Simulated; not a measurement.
# Cs2Ag2Er2S6, r2SCAN +U: a self-consistent calculation at fixed positions

Program: an electronic-structure code (development build), plane waves with its own PAW datasets. The cell is a known structure type with other elements put in, at an estimated volume. It was generated, and needn't be a real material.

## Input

Lengths are in Å, energies in eV and positions fractional. Keys for the starting density, mixing and convergence are left out.

```yaml
crystal:
  lattice:
    - [4.057304, 0.0, 0.0]
    - [2.028652, -7.758658, 0.0]
    - [0.0, 0.0, -10.442103]
  atoms:
    - { symbol: Cs, position: [0.74072, 0.51856, 0.75] }
    - { symbol: Cs, position: [0.25928, 0.48144, 0.25] }
    - { symbol: Ag, position: [0.46559, 0.06882, 0.75] }
    - { symbol: Ag, position: [0.53441, 0.93118, 0.25] }
    - { symbol: Er, position: [0.0, 0.0, 0.0] }
    - { symbol: Er, position: [0.0, 0.0, 0.5] }
    - { symbol: S, position: [0.0545, 0.891, 0.75] }
    - { symbol: S, position: [0.9455, 0.109, 0.25] }
    - { symbol: S, position: [0.3845, 0.231, 0.9432] }
    - { symbol: S, position: [0.6155, 0.769, 0.4432] }
    - { symbol: S, position: [0.6155, 0.769, 0.0568] }
    - { symbol: S, position: [0.3845, 0.231, 0.5568] }
kpoints:
  mp_grid: { grid: [5, 3, 2], shift: [0.0, 0.5, 0.5] }
magnetization:
  spin_polarized: false
scf:
  occupations: { method: cold, width: 0.0339 }
  lower_state_search: "off"
hamiltonian:
  pseudopotentials: { kind: paw }
  xc: r2scan
  hubbard:
    projectors: all-electron-ortho-atomic
    sites: [{ species: Ag, l: d, u_eff: 3.8 }]
total_charge: 2
basis:
  ecutwfc: 500
```

## Result

- Free energy: -56234.4219 eV per cell, -4686.2018 eV per atom (its zero depends on the PAW datasets)
- Energy extrapolated to zero smearing: -56234.4213 eV per cell
- Valence electrons: 134
- k-points at the start of the run: 8
- Spin: not polarised

Electrons near each atom are the smooth valence density's integral over a sphere (radii in Å: Cs 1.40, Ag 1.40, Er 1.40, S 1.32). The spheres may overlap, only waves up to 11 Å⁻¹ are summed, and the values aren't ionic charges.

| Atom | Electrons |
|---|---|
| Cs 1 | 6.65 |
| Cs 2 | 6.65 |
| Ag 3 | 18.27 |
| Ag 4 | 18.27 |
| Er 5 | 19.83 |
| Er 6 | 19.83 |
| S 7 | 5.27 |
| S 8 | 5.27 |
| S 9 | 5.20 |
| S 10 | 5.20 |
| S 11 | 5.20 |
| S 12 | 5.20 |

Eigenvalues of the Hubbard occupation matrices (for one spin):

- Ag 3 4d: 0.94 0.95 0.97 0.98 0.99
- Ag 4 4d: 0.94 0.95 0.97 0.98 0.99

Long-wave Fourier components of the smooth valence density, as its integral over the cell times exp(-iG·r), in electrons:

| h k l | d, Å | Re | Im |
|---|---|---|---|
| 0 1 0 | 7.759 | 68.6 | 0.00 |
| 0 1 1 | 6.228 | 13.4 | 0.00 |
| 0 1 -1 | 6.228 | -13.4 | 0.00 |
| 0 0 2 | 5.221 | -2.79 | 0.00 |
| 0 1 2 | 4.332 | 12.2 | 0.00 |
| 0 1 -2 | 4.332 | 12.2 | 0.00 |
| 1 0 0 | 3.925 | -0.10 | 0.00 |
| 1 1 0 | 3.925 | -0.10 | 0.00 |
| 0 2 0 | 3.879 | 48.1 | 0.00 |
| 1 0 1 | 3.674 | 3.24 | 0.00 |
| 1 0 -1 | 3.674 | -3.24 | 0.00 |
| 1 1 1 | 3.674 | -3.24 | 0.00 |
| 1 1 -1 | 3.674 | 3.24 | 0.00 |
| 0 2 1 | 3.636 | 17.9 | 0.00 |

This state isn't known to be the ground state.
